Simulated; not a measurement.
# Ni4P8Ir, r2SCAN +U: a self-consistent calculation at fixed positions

Program: an electronic-structure code (development build), plane waves with its own PAW datasets. The cell is a crystal's, with a point defect. It was generated, and needn't be a real material.

## Input

Lengths are in Å, energies in eV and positions fractional. Keys for the starting density, mixing and convergence are left out.

```yaml
crystal:
  lattice:
    - [5.000884, -0.080773, -0.083533]
    - [-0.139868, 5.775755, 2.995917]
    - [-0.093735, 0.023816, 5.94296]
  atoms:
    - { symbol: Ni, position: [0.997483, 0.958562, 0.96663], spin: 2.0 }
    - { symbol: Ni, position: [0.959692, 0.018487, 0.532062], spin: 2.0 }
    - { symbol: Ni, position: [0.532198, 0.497768, 0.008656], spin: 2.0 }
    - { symbol: Ni, position: [0.515776, 0.549123, 0.428056], spin: 2.0 }
    - { symbol: P, position: [0.179243, 0.370697, 0.323982], spin: 0.0 }
    - { symbol: P, position: [0.165367, 0.38439, 0.791512], spin: 0.0 }
    - { symbol: P, position: [0.855879, 0.650757, 0.197301], spin: 0.0 }
    - { symbol: P, position: [0.829726, 0.622931, 0.720722], spin: 0.0 }
    - { symbol: P, position: [0.73733, 0.150567, 0.142521], spin: 0.0 }
    - { symbol: P, position: [0.700006, 0.096147, 0.666499], spin: 0.0 }
    - { symbol: P, position: [0.375263, 0.855896, 0.373836], spin: 0.0 }
    - { symbol: P, position: [0.336692, 0.864245, 0.789872], spin: 0.0 }
    - { symbol: Ir, position: [0.603516, 0.924253, 0.039823], spin: 1.0 }
kpoints:
  mp_grid: { grid: [4, 3, 4], shift: [0.5, 0.5, 0.0] }
magnetization:
  spin_polarized: true
scf:
  occupations: { method: methfessel_paxton, width: 0.1838 }
  lower_state_search: "off"
hamiltonian:
  pseudopotentials: { kind: paw }
  xc: r2scan
  hubbard:
    projectors: all-electron-ortho-atomic
    sites: [{ species: Ni, l: d, u_eff: 2.6 }]
total_charge: -1
basis:
  ecutwfc: 500
```

## Result

- Free energy: -41375.0795 eV per cell, -3182.6984 eV per atom (its zero depends on the PAW datasets)
- Energy extrapolated to zero smearing: -41375.0806 eV per cell
- Valence electrons: 130
- k-points at the start of the run: 24
- Spin: collinear, with every site's spin moment under 0.01 μB

Electrons near each atom are the smooth valence density's integral over a sphere (radii in Å: Ni 1.38, P 1.39, Ir 1.40). The spheres may overlap, only waves up to 11 Å⁻¹ are summed, and the values aren't ionic charges.

| Atom | Electrons |
|---|---|
| Ni 1 | 19.43 |
| Ni 2 | 18.89 |
| Ni 3 | 18.31 |
| Ni 4 | 18.60 |
| P 5 | 4.70 |
| P 6 | 4.56 |
| P 7 | 6.12 |
| P 8 | 4.86 |
| P 9 | 5.85 |
| P 10 | 6.99 |
| P 11 | 5.26 |
| P 12 | 5.46 |
| Ir 13 | 18.30 |

Long-wave Fourier components of the smooth valence density, as its integral over the cell times exp(-iG·r), in electrons:

| h k l | d, Å | Re | Im |
|---|---|---|---|
| 0 1 0 | 5.761 | 12.9 | 14.8 |
| 0 1 1 | 5.296 | 10.9 | 18.3 |
| 0 0 1 | 5.264 | 13.9 | -3.25 |
| 1 0 0 | 4.997 | -9.68 | 18.6 |
| 1 -1 0 | 3.836 | 46.2 | 15.5 |
| 1 1 0 | 3.716 | 39.8 | -0.37 |
| 1 -1 -1 | 3.716 | -5.94 | -4.37 |
| 1 0 -1 | 3.650 | -10.7 | -8.09 |
| 1 0 1 | 3.599 | -6.26 | 21.6 |
| 1 1 1 | 3.558 | -11.3 | 8.89 |
| 0 2 1 | 3.236 | 5.14 | 24.8 |
| 0 1 -1 | 3.215 | 4.09 | -5.12 |
| 0 1 2 | 2.970 | 7.91 | -6.86 |
| 0 2 0 | 2.881 | 53.7 | 4.17 |

This state isn't known to be the ground state.
